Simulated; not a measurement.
# Pd8Se16, a composed functional: a self-consistent calculation at fixed positions

Program: an electronic-structure code (development build), plane waves with its own PAW datasets. The cell is strained, with displaced atoms. It was generated, and needn't be a real material.

## Input

Lengths are in Å, energies in eV and positions fractional. Keys for the starting density, mixing and convergence are left out.

```yaml
crystal:
  lattice:
    - [5.822016, -0.09373, -7.582413]
    - [-0.012536, 5.870054, 0.062117]
    - [5.748494, 0.06918, 7.527513]
  atoms:
    - { symbol: Pd, position: [0.991945, 0.00451, 0.990894] }
    - { symbol: Pd, position: [0.490566, 0.007325, 0.491553] }
    - { symbol: Pd, position: [0.99949, 0.007889, 0.495503] }
    - { symbol: Pd, position: [0.497353, 0.007315, 0.998076] }
    - { symbol: Pd, position: [0.236487, 0.489887, 0.253627] }
    - { symbol: Pd, position: [0.745716, 0.501996, 0.746704] }
    - { symbol: Pd, position: [0.240445, 0.498036, 0.74571] }
    - { symbol: Pd, position: [0.747058, 0.508428, 0.259073] }
    - { symbol: Se, position: [0.346043, 0.105058, 0.760888] }
    - { symbol: Se, position: [0.852002, 0.117251, 0.253636] }
    - { symbol: Se, position: [0.24124, 0.851595, 0.147975] }
    - { symbol: Se, position: [0.744207, 0.866535, 0.654947] }
    - { symbol: Se, position: [0.012484, 0.386457, 0.593488] }
    - { symbol: Se, position: [0.503311, 0.37392, 0.101553] }
    - { symbol: Se, position: [0.398106, 0.610617, 0.489056] }
    - { symbol: Se, position: [0.907835, 0.610666, 0.992752] }
    - { symbol: Se, position: [0.133044, 0.885575, 0.739968] }
    - { symbol: Se, position: [0.64749, 0.861888, 0.248242] }
    - { symbol: Se, position: [0.255136, 0.133892, 0.350611] }
    - { symbol: Se, position: [0.761441, 0.106818, 0.860197] }
    - { symbol: Se, position: [0.493037, 0.620441, 0.890598] }
    - { symbol: Se, position: [0.999091, 0.615182, 0.402699] }
    - { symbol: Se, position: [0.103043, 0.37335, 0.006985] }
    - { symbol: Se, position: [0.602875, 0.36195, 0.516086] }
kpoints:
  mp_grid: { grid: [2, 3, 2], shift: [0.5, 0.5, 0.0] }
magnetization:
  spin_polarized: false
scf:
  occupations: { method: fermi_dirac }
  lower_state_search: "off"
hamiltonian:
  pseudopotentials: { kind: paw }
  xc:
    exchange: { pbe: { weight: 1.0, kappa: 0.46, mu: 0.2644 } }
    correlation: { pbe: { weight: 1.0, beta: 0.0606 } }
basis:
  ecutwfc: 420
```

## Result

- Free energy: -143675.2175 eV per cell, -5986.4674 eV per atom (its zero depends on the PAW datasets)
- Energy extrapolated to zero smearing: -143675.1439 eV per cell
- Valence electrons: 400
- k-points at the start of the run: 6
- Spin: not polarised

Electrons near each atom are the smooth valence density's integral over a sphere (radii in Å: Pd 1.40, Se 1.40). The spheres may overlap, only waves up to 11 Å⁻¹ are summed, and the values aren't ionic charges.

| Atom | Electrons |
|---|---|
| Pd 1 | 17.50 |
| Pd 2 | 17.45 |
| Pd 3 | 17.46 |
| Pd 4 | 17.44 |
| Pd 5 | 17.62 |
| Pd 6 | 17.49 |
| Pd 7 | 17.41 |
| Pd 8 | 17.45 |
| Se 9 | 15.07 |
| Se 10 | 15.01 |
| Se 11 | 15.02 |
| Se 12 | 15.10 |
| Se 13 | 15.30 |
| Se 14 | 15.05 |
| Se 15 | 15.04 |
| Se 16 | 15.10 |
| Se 17 | 15.07 |
| Se 18 | 15.10 |
| Se 19 | 15.16 |
| Se 20 | 15.13 |
| Se 21 | 14.98 |
| Se 22 | 15.18 |
| Se 23 | 15.15 |
| Se 24 | 15.17 |

Long-wave Fourier components of the smooth valence density, as the integral over the cell of the density times exp(-iG·r), in electrons:

| h k l | d, Å | Re | Im |
|---|---|---|---|
| 1 0 0 | 9.228 | 4.59 | -1.99 |
| 0 0 1 | 9.143 | -2.07 | 0.38 |
| 1 0 -1 | 7.553 | 1.78 | 0.46 |
| 0 1 0 | 5.869 | -2.45 | -1.40 |
| 1 0 1 | 5.785 | -1.36 | 2.47 |
| 1 -1 0 | 4.989 | 2.26 | 2.32 |
| 0 1 1 | 4.961 | 2.28 | 4.06 |
| 0 1 -1 | 4.918 | 5.48 | -1.97 |
| 1 1 0 | 4.916 | -4.88 | 3.14 |
| 1 -1 -1 | 4.683 | -4.64 | 0.39 |
| 2 0 -1 | 4.633 | 0.92 | 1.70 |
| 2 0 0 | 4.614 | 3.03 | -4.18 |
| 1 0 -2 | 4.601 | 1.75 | -1.67 |
| 1 1 -1 | 4.587 | 0.82 | -0.83 |

This state isn't known to be the ground state.
